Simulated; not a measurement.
# TlBr, r2SCAN: a self-consistent calculation at fixed positions

Program: an electronic-structure code (development build), plane waves with its own PAW datasets. The cell matches entry 9008825 of the Crystallography Open Database, at 1.005 times its volume per atom.

## Input

Lengths are in Å, energies in eV and positions fractional. Keys for the starting density, mixing and convergence are left out.

```yaml
crystal:
  lattice:
    - [3.986745, 0.0, 0.0]
    - [0.0, 3.986745, 0.0]
    - [0.0, 0.0, 3.986745]
  atoms:
    - { symbol: Tl, position: [0.0, 0.0, 0.0] }
    - { symbol: Br, position: [0.5, 0.5, 0.5] }
kpoints:
  mp_grid: { grid: [5, 5, 5], shift: [0.0, 0.0, 0.0] }
magnetization:
  spin_polarized: false
scf:
  occupations: { method: fermi_dirac }
  lower_state_search: "off"
hamiltonian:
  pseudopotentials: { kind: paw }
  xc: r2scan
basis:
  ecutwfc: 500
```

## Result

- Free energy: -14253.3856 eV per cell, -7126.6928 eV per atom (its zero depends on the PAW datasets)
- Energy extrapolated to zero smearing: -14253.3856 eV per cell
- Valence electrons: 20
- k-points at the start of the run: 10
- Spin: not polarised

Electrons near each atom are the smooth valence density's integral over a sphere (radii in Å: Tl 1.40, Br 1.40). The spheres may overlap, only waves up to 11 Å⁻¹ are summed, and the values aren't ionic charges.

| Atom | Electrons |
|---|---|
| Tl 1 | 11.12 |
| Br 2 | 6.06 |

Long-wave Fourier components of the smooth valence density, as its integral over the cell times exp(-iG·r), in electrons:

| h k l | d, Å | Re | Im |
|---|---|---|---|
| 0 0 1 | 3.987 | 4.45 | 0.00 |
| 0 1 0 | 3.987 | 4.45 | 0.00 |
| 1 0 0 | 3.987 | 4.45 | 0.00 |
| 0 1 1 | 2.819 | 9.02 | 0.00 |
| 0 1 -1 | 2.819 | 9.02 | 0.00 |
| 1 0 1 | 2.819 | 9.02 | 0.00 |
| 1 0 -1 | 2.819 | 9.02 | 0.00 |
| 1 1 0 | 2.819 | 9.02 | 0.00 |
| 1 -1 0 | 2.819 | 9.02 | 0.00 |
| 1 1 1 | 2.302 | 3.58 | 0.00 |
| 1 1 -1 | 2.302 | 3.58 | 0.00 |
| 1 -1 1 | 2.302 | 3.58 | 0.00 |
| 1 -1 -1 | 2.302 | 3.58 | 0.00 |
| 0 0 2 | 1.993 | 4.55 | 0.00 |

This state isn't known to be the ground state.
